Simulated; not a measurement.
# Rh3PrSi2, a composed functional: a self-consistent calculation at fixed positions

Program: an electronic-structure code (development build), plane waves with its own PAW datasets. The cell is a known structure type with other elements put in, then strained and with its atoms displaced. It was generated, and needn't be a real material.

## Input

Lengths are in Å, energies in eV and positions fractional. Keys for the starting density, mixing and convergence are left out.

```yaml
crystal:
  lattice:
    - [2.95691, 5.079967, 0.017971]
    - [-2.980327, 5.093487, 0.030455]
    - [-0.007098, 0.015897, 3.409682]
  atoms:
    - { symbol: Rh, position: [0.464357, 0.545269, 0.530771] }
    - { symbol: Rh, position: [0.480425, 0.007074, 0.486222] }
    - { symbol: Rh, position: [0.059293, 0.453172, 0.489212] }
    - { symbol: Pr, position: [0.961746, 0.995698, 0.991317] }
    - { symbol: Si, position: [0.287165, 0.312846, 0.037684] }
    - { symbol: Si, position: [0.643839, 0.691824, 0.948764] }
kpoints:
  mp_grid: { grid: [4, 4, 5], shift: [0.0, 0.5, 0.0] }
magnetization:
  spin_polarized: false
scf:
  occupations: { method: fermi_dirac }
  lower_state_search: "off"
hamiltonian:
  pseudopotentials: { kind: paw }
  xc: { exchange: { pbe: 0.46, rpbe: 0.54 }, correlation: lda }
basis:
  ecutwfc: 420
```

## Result

- Free energy: -27683.5911 eV per cell, -4613.9318 eV per atom (its zero depends on the PAW datasets)
- Energy extrapolated to zero smearing: -27683.3209 eV per cell
- Valence electrons: 72
- k-points at the start of the run: 40
- Spin: not polarised

Electrons near each atom are the smooth valence density's integral over a sphere (radii in Å: Rh 1.40, Pr 1.40, Si 1.40). The spheres may overlap, only waves up to 11 Å⁻¹ are summed, and the values aren't ionic charges.

| Atom | Electrons |
|---|---|
| Rh 1 | 16.45 |
| Rh 2 | 16.77 |
| Rh 3 | 16.92 |
| Pr 4 | 10.43 |
| Si 5 | 5.04 |
| Si 6 | 3.95 |

Long-wave Fourier components of the smooth valence density, as its integral over the cell times exp(-iG·r), in electrons:

| h k l | d, Å | Re | Im |
|---|---|---|---|
| 0 1 0 | 5.138 | -5.79 | -0.49 |
| 1 0 0 | 5.118 | -8.04 | -8.52 |
| 1 1 0 | 5.087 | -8.72 | 0.88 |
| 0 0 1 | 3.409 | -25.8 | 0.93 |
| 1 -1 0 | 2.969 | -2.19 | 11.8 |
| 1 2 0 | 2.950 | -3.19 | 7.59 |
| 2 1 0 | 2.939 | -3.15 | 8.60 |
| 0 1 1 | 2.852 | 12.5 | -1.13 |
| 1 1 1 | 2.845 | 14.6 | 5.73 |
| 1 0 1 | 2.839 | 14.2 | 6.69 |
| 1 0 -1 | 2.836 | 15.2 | 9.89 |
| 0 1 -1 | 2.830 | 15.1 | 2.59 |
| 1 1 -1 | 2.820 | 13.6 | -2.14 |
| 0 2 0 | 2.569 | 28.2 | -0.29 |

This state isn't known to be the ground state.
